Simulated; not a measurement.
# O4Na10Cu2S2Eu, PBEsol: a self-consistent calculation at fixed positions

Program: an electronic-structure code (development build), plane waves with its own PAW datasets. The cell is a crystal's, with a point defect. It was generated, and needn't be a real material.

## Input

Lengths are in Å, energies in eV and positions fractional. Keys for the starting density, mixing and convergence are left out.

```yaml
crystal:
  lattice:
    - [9.536504, -0.142814, -0.206559]
    - [-0.071407, 4.70911, 0.038117]
    - [4.582305, -0.00278, 8.592258]
  atoms:
    - { symbol: O, position: [0.386708, 0.997572, 0.197738] }
    - { symbol: O, position: [0.873836, 0.996781, 0.232563] }
    - { symbol: O, position: [0.105778, 0.949362, 0.791321] }
    - { symbol: O, position: [0.608346, 0.013095, 0.77917] }
    - { symbol: Na, position: [0.103575, 0.987111, 0.275107] }
    - { symbol: Na, position: [0.627449, 0.003094, 0.260921] }
    - { symbol: Na, position: [0.356705, 0.516734, 0.26839] }
    - { symbol: Na, position: [0.868263, 0.464327, 0.271638] }
    - { symbol: Na, position: [0.372563, 0.989202, 0.730099] }
    - { symbol: Na, position: [0.887284, 0.999707, 0.730413] }
    - { symbol: Na, position: [0.144647, 0.50294, 0.721225] }
    - { symbol: Na, position: [0.628582, 0.501665, 0.756222] }
    - { symbol: Cu, position: [0.98948, 0.983532, 0.98948] }
    - { symbol: Cu, position: [0.493774, 0.004516, 0.982757] }
    - { symbol: Na, position: [0.248116, 0.018807, 0.49749] }
    - { symbol: Na, position: [0.769857, 0.997956, 0.484641] }
    - { symbol: S, position: [2.1e-05, 0.476202, 0.51175] }
    - { symbol: S, position: [0.496405, 0.48791, 0.500436] }
    - { symbol: Eu, position: [0.239613, 0.516191, 0.960215] }
kpoints:
  mp_grid: { grid: [2, 4, 2], shift: [0.0, 0.5, 0.5] }
magnetization:
  spin_polarized: false
scf:
  occupations: { method: fermi_dirac }
  lower_state_search: "off"
hamiltonian:
  pseudopotentials: { kind: paw }
  xc: pbesol
basis:
  ecutwfc: 420
```

## Result

- Free energy: -40612.7375 eV per cell, -2137.5125 eV per atom (its zero depends on the PAW datasets)
- Energy extrapolated to zero smearing: -40612.2103 eV per cell
- Valence electrons: 181
- k-points at the start of the run: 8
- Spin: not polarised

Electrons near each atom are the smooth valence density's integral over a sphere (radii in Å: O 0.95, Na 1.40, Cu 1.40, S 1.32, Eu 1.40). The spheres may overlap, only waves up to 11 Å⁻¹ are summed, and the values aren't ionic charges.

| Atom | Electrons |
|---|---|
| O 1 | 5.54 |
| O 2 | 5.55 |
| O 3 | 5.63 |
| O 4 | 5.60 |
| Na 5 | 8.32 |
| Na 6 | 8.30 |
| Na 7 | 8.29 |
| Na 8 | 8.35 |
| Na 9 | 8.39 |
| Na 10 | 8.28 |
| Na 11 | 8.42 |
| Na 12 | 8.35 |
| Cu 13 | 18.90 |
| Cu 14 | 19.11 |
| Na 15 | 8.23 |
| Na 16 | 8.33 |
| S 17 | 5.18 |
| S 18 | 5.15 |
| Eu 19 | 14.75 |

Long-wave Fourier components of the smooth valence density, as its integral over the cell times exp(-iG·r), in electrons:

| h k l | d, Å | Re | Im |
|---|---|---|---|
| 0 0 1 | 8.689 | 21.2 | 6.47 |
| 1 0 0 | 8.508 | 3.06 | -15.3 |
| 1 0 1 | 8.207 | 3.68 | -15.0 |
| 1 0 -1 | 5.046 | -8.38 | -10.0 |
| 1 0 2 | 4.858 | 3.19 | -12.6 |
| 2 0 1 | 4.763 | 49.4 | 0.94 |
| 0 1 0 | 4.707 | 49.1 | 2.52 |
| 0 0 2 | 4.344 | -11.0 | 14.2 |
| 2 0 0 | 4.254 | 15.5 | 4.19 |
| 1 -1 0 | 4.179 | -2.99 | 12.2 |
| 0 1 1 | 4.165 | 15.6 | 2.67 |
| 1 -1 1 | 4.116 | -2.23 | 6.82 |
| 0 1 -1 | 4.113 | 20.4 | 6.26 |
| 2 0 2 | 4.104 | 23.9 | 2.11 |

This state isn't known to be the ground state.
